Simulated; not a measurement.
# V4H2, r2SCAN: a self-consistent calculation at fixed positions

Program: an electronic-structure code (development build), plane waves with its own PAW datasets. The cell is strained, with displaced atoms. It was generated, and needn't be a real material.

## Input

Lengths are in Å, energies in eV and positions fractional. Keys for the starting density, mixing and convergence are left out.

```yaml
crystal:
  lattice:
    - [2.088193, 4.477272, 0.003885]
    - [2.144848, -1.5205, 0.069459]
    - [-1.813732, -1.433904, -4.432346]
  atoms:
    - { symbol: V, position: [0.049746, 0.008408, 0.00379], spin: 2.0 }
    - { symbol: V, position: [0.506996, 0.51147, 0.023293], spin: 2.0 }
    - { symbol: V, position: [0.488796, 0.992722, 0.444748], spin: 2.0 }
    - { symbol: V, position: [0.984912, 0.55676, 0.481255], spin: 2.0 }
    - { symbol: H, position: [0.712249, 0.53064, 0.759793] }
    - { symbol: H, position: [0.25385, 0.016224, 0.748717] }
kpoints:
  mp_grid: { grid: [4, 7, 4], shift: [0.5, 0.0, 0.5] }
magnetization:
  spin_polarized: true
scf:
  occupations: { method: cold, width: 0.1713 }
hamiltonian:
  pseudopotentials: { kind: paw }
  xc: r2scan
basis:
  ecutwfc: 500
```

## Result

- Free energy: -11700.1539 eV per cell, -1950.0257 eV per atom (its zero depends on the PAW datasets)
- Energy extrapolated to zero smearing: -11700.1532 eV per cell
- Valence electrons: 54
- k-points at the start of the run: 56
- Spin: collinear, with every site's spin moment under 0.01 μB

Electrons near each atom are the smooth valence density's integral over a sphere (radii in Å: V 1.40, H 0.66). The spheres may overlap, only waves up to 11 Å⁻¹ are summed, and the values aren't ionic charges.

| Atom | Electrons |
|---|---|
| V 1 | 12.73 |
| V 2 | 12.86 |
| V 3 | 12.74 |
| V 4 | 12.67 |
| H 5 | 0.76 |
| H 6 | 0.85 |

Long-wave Fourier components of the smooth valence density, as its integral over the cell times exp(-iG·r), in electrons:

| h k l | d, Å | Re | Im |
|---|---|---|---|
| 0 0 1 | 4.401 | 0.64 | -5.05 |
| 1 0 0 | 4.330 | -0.72 | -2.52 |
| 1 0 -1 | 4.178 | -0.80 | -6.29 |
| 1 0 1 | 2.560 | -0.76 | 0.30 |
| 0 1 0 | 2.502 | 0.48 | 3.02 |
| 1 -1 0 | 2.475 | 0.80 | -6.03 |
| 1 0 -2 | 2.465 | 1.49 | -0.42 |
| 0 1 -1 | 2.461 | -0.48 | -1.87 |
| 2 0 -1 | 2.428 | -1.35 | -1.57 |
| 0 0 2 | 2.201 | 22.2 | 3.44 |
| 2 0 0 | 2.165 | 22.4 | -2.34 |
| 1 -1 -1 | 2.165 | 22.9 | -0.59 |
| 1 -1 1 | 2.150 | 23.9 | 3.33 |
| 1 1 -1 | 2.129 | 22.3 | -5.47 |

This state isn't known to be the ground state.
